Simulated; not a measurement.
# O2, revPBE: a self-consistent calculation at fixed positions

Program: an electronic-structure code (development build), plane waves with its own PAW datasets. The system is an isolated atom, molecule or cluster in a periodic box.

## Input

Lengths are in Å, energies in eV and positions fractional. Keys for the starting density, mixing and convergence are left out.

```yaml
crystal:
  lattice:
    - [12.294615, 0.0, 0.0]
    - [0.0, 12.360205, 0.0]
    - [0.0, 0.0, 11.159016]
  atoms:
    - { symbol: O, position: [0.534758, 0.135235, 0.640642] }
    - { symbol: O, position: [0.570049, 0.058306, 0.731935] }
kpoints:
  mp_grid: { grid: [1, 1, 1], shift: [0.0, 0.0, 0.0] }
magnetization:
  spin_polarized: false
scf:
  occupations: { method: fermi_dirac }
  lower_state_search: "off"
hamiltonian:
  pseudopotentials: { kind: paw }
  xc: revpbe
basis:
  ecutwfc: 420
```

## Result

- Free energy: -1130.8634 eV per cell, -565.4317 eV per atom (its zero depends on the PAW datasets)
- Energy extrapolated to zero smearing: -1130.7248 eV per cell
- Valence electrons: 12
- k-points at the start of the run: 1
- Spin: not polarised

Electrons near each atom are the smooth valence density's integral over a sphere (radii in Å: O 0.95). The spheres may overlap, only waves up to 11 Å⁻¹ are summed, and the values aren't ionic charges.

| Atom | Electrons |
|---|---|
| O 1 | 5.32 |
| O 2 | 5.32 |

Long-wave Fourier components of the smooth valence density, as its integral over the cell times exp(-iG·r), in electrons:

| h k l | d, Å | Re | Im |
|---|---|---|---|
| 0 1 0 | 12.360 | 9.35 | -6.50 |
| 1 0 0 | 12.295 | -11.0 | 3.77 |
| 0 0 1 | 11.159 | -4.36 | 10.3 |
| 1 1 0 | 8.717 | -6.72 | 9.16 |
| 1 -1 0 | 8.717 | -10.3 | -2.96 |
| 0 1 1 | 8.283 | 2.35 | 11.1 |
| 0 1 -1 | 8.283 | -8.34 | -5.26 |
| 1 0 1 | 8.263 | 0.75 | -10.5 |
| 1 0 -1 | 8.263 | 7.48 | 8.37 |
| 1 1 1 | 6.869 | -5.63 | -9.46 |
| 1 1 -1 | 6.869 | 9.92 | 2.36 |
| 1 -1 1 | 6.869 | 5.63 | -6.97 |
| 1 -1 -1 | 6.869 | 1.35 | 11.0 |
| 0 2 0 | 6.180 | 3.37 | -9.11 |

This state isn't known to be the ground state.
